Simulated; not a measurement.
# LuO4Bi2Cl, r2SCAN: a self-consistent calculation at fixed positions

Program: an electronic-structure code (development build), plane waves with its own PAW datasets. The cell is a known structure type with other elements put in, then strained and with its atoms displaced. It was generated, and needn't be a real material.

## Input

Lengths are in Å, energies in eV and positions fractional. Keys for the starting density, mixing and convergence are left out.

```yaml
crystal:
  lattice:
    - [3.855951, 0.018384, 0.085523]
    - [0.018384, 3.949671, 0.002684]
    - [0.197639, 0.006203, 8.9492]
  atoms:
    - { symbol: Lu, position: [0.967413, 0.985519, 0.002013] }
    - { symbol: O, position: [0.475667, 0.988996, 0.850173] }
    - { symbol: O, position: [0.974259, 0.464845, 0.855875] }
    - { symbol: O, position: [0.477767, 0.982336, 0.154624] }
    - { symbol: O, position: [0.029732, 0.484148, 0.160566] }
    - { symbol: Bi, position: [0.477603, 0.481424, 0.707878] }
    - { symbol: Bi, position: [0.521765, 0.481306, 0.278377] }
    - { symbol: Cl, position: [0.038427, 0.039899, 0.509063] }
kpoints:
  mp_grid: { grid: [5, 5, 2], shift: [0.0, 0.0, 0.5] }
magnetization:
  spin_polarized: false
scf:
  occupations: { method: gaussian, width: 0.011 }
  lower_state_search: "off"
hamiltonian:
  pseudopotentials: { kind: paw }
  xc: r2scan
basis:
  ecutwfc: 500
```

## Result

- Free energy: -42930.2497 eV per cell, -5366.2812 eV per atom (its zero depends on the PAW datasets)
- Energy extrapolated to zero smearing: -42930.2497 eV per cell
- Valence electrons: 86
- k-points at the start of the run: 25
- Spin: not polarised

Electrons near each atom are the smooth valence density's integral over a sphere (radii in Å: Lu 1.40, O 0.95, Bi 1.40, Cl 1.28). The spheres may overlap, only waves up to 11 Å⁻¹ are summed, and the values aren't ionic charges.

| Atom | Electrons |
|---|---|
| Lu 1 | 22.83 |
| O 2 | 5.67 |
| O 3 | 5.67 |
| O 4 | 5.71 |
| O 5 | 5.72 |
| Bi 6 | 12.55 |
| Bi 7 | 12.71 |
| Cl 8 | 6.21 |

Long-wave Fourier components of the smooth valence density, as its integral over the cell times exp(-iG·r), in electrons:

| h k l | d, Å | Re | Im |
|---|---|---|---|
| 0 0 1 | 8.943 | 24.6 | -0.62 |
| 0 0 2 | 4.471 | -0.81 | -2.21 |
| 0 1 0 | 3.950 | 4.71 | -2.42 |
| 1 0 0 | 3.853 | 4.32 | 1.15 |
| 0 1 1 | 3.614 | 19.5 | 3.37 |
| 0 1 -1 | 3.611 | 18.1 | 2.38 |
| 1 0 1 | 3.597 | 19.5 | 4.15 |
| 1 0 -1 | 3.483 | 16.9 | 4.08 |
| 1 0 2 | 2.985 | 31.7 | 3.80 |
| 0 0 3 | 2.981 | 5.91 | 2.96 |
| 0 1 2 | 2.962 | 34.6 | 2.67 |
| 0 1 -2 | 2.959 | 33.5 | 2.24 |
| 1 0 -2 | 2.857 | 35.0 | 2.59 |
| 1 1 0 | 2.771 | 15.9 | 1.71 |

This state isn't known to be the ground state.
